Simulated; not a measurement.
# WFeBa2O6, a composed functional +U: a self-consistent calculation at fixed positions

Program: an electronic-structure code (development build), plane waves with its own PAW datasets. The cell is strained, with displaced atoms. It was generated, and needn't be a real material.

## Input

Lengths are in Å, energies in eV and positions fractional. Keys for the starting density, mixing and convergence are left out.

```yaml
crystal:
  lattice:
    - [-3.041478, 2.920349, 4.313053]
    - [2.849051, -2.986322, 4.223489]
    - [3.054951, 2.999795, -4.35978]
  atoms:
    - { symbol: W, position: [0.002731, 0.997048, 0.00029] }
    - { symbol: Fe, position: [0.49753, 0.497728, 0.008683] }
    - { symbol: Ba, position: [0.752893, 0.245325, 0.495542] }
    - { symbol: Ba, position: [0.235186, 0.749689, 0.499971] }
    - { symbol: O, position: [0.238782, 0.235355, 0.476437] }
    - { symbol: O, position: [0.23482, 0.757566, 0.99525] }
    - { symbol: O, position: [0.759312, 0.761945, 0.522698] }
    - { symbol: O, position: [0.763206, 0.232822, 0.999935] }
    - { symbol: O, position: [0.239603, 0.240159, 0.002907] }
    - { symbol: O, position: [0.753626, 0.771111, 0.991553] }
kpoints:
  mp_grid: { grid: [4, 4, 4], shift: [0.5, 0.0, 0.5] }
magnetization:
  spin_polarized: false
scf:
  occupations: { method: fermi_dirac }
  lower_state_search: "off"
hamiltonian:
  pseudopotentials: { kind: paw }
  xc: { exchange: r2scan, correlation: pbesol }
  hubbard:
    projectors: atomic
    sites:
      - { species: Fe, l: d, u_eff: 4.37 }
      - { species: W, l: d, u_eff: 2.18 }
basis:
  ecutwfc: 500
```

## Result

- Free energy: -30273.2550 eV per cell, -3027.3255 eV per atom (its zero depends on the PAW datasets)
- Energy extrapolated to zero smearing: -30273.2550 eV per cell
- Valence electrons: 86
- k-points at the start of the run: 32
- Spin: not polarised

Electrons near each atom are the smooth valence density's integral over a sphere (radii in Å: W 1.40, Fe 1.40, Ba 1.40, O 0.95). The spheres may overlap, only waves up to 11 Å⁻¹ are summed, and the values aren't ionic charges.

| Atom | Electrons |
|---|---|
| W 1 | 12.80 |
| Fe 2 | 15.10 |
| Ba 3 | 7.33 |
| Ba 4 | 7.34 |
| O 5 | 5.71 |
| O 6 | 5.72 |
| O 7 | 5.72 |
| O 8 | 5.72 |
| O 9 | 5.70 |
| O 10 | 5.70 |

Eigenvalues of the Hubbard occupation matrices (for one spin):

- W 1 5d: 0.53 0.54 0.54 0.63 0.63
- Fe 2 3d: 0.15 0.16 0.99 0.99 1.00

Long-wave Fourier components of the smooth valence density, as its integral over the cell times exp(-iG·r), in electrons:

| h k l | d, Å | Re | Im |
|---|---|---|---|
| 1 0 -1 | 4.959 | -1.56 | -1.13 |
| 0 1 -1 | 4.899 | -0.13 | -0.81 |
| 1 0 0 | 4.828 | -0.50 | -0.33 |
| 0 1 0 | 4.752 | -0.40 | -0.03 |
| 1 1 -1 | 4.264 | 22.3 | 1.39 |
| 0 0 1 | 4.187 | 22.2 | -0.57 |
| 1 -1 0 | 4.170 | 22.3 | 0.27 |
| 1 1 -2 | 3.054 | 16.6 | 2.23 |
| 2 0 -1 | 3.014 | 16.2 | 1.05 |
| 1 -1 1 | 2.960 | 15.9 | 0.12 |
| 0 2 -1 | 2.950 | 16.1 | 1.83 |
| 1 -1 -1 | 2.950 | 15.9 | 1.20 |
| 1 1 0 | 2.925 | 15.7 | 1.01 |
| 2 1 -2 | 2.608 | -4.57 | -1.57 |

This state isn't known to be the ground state.
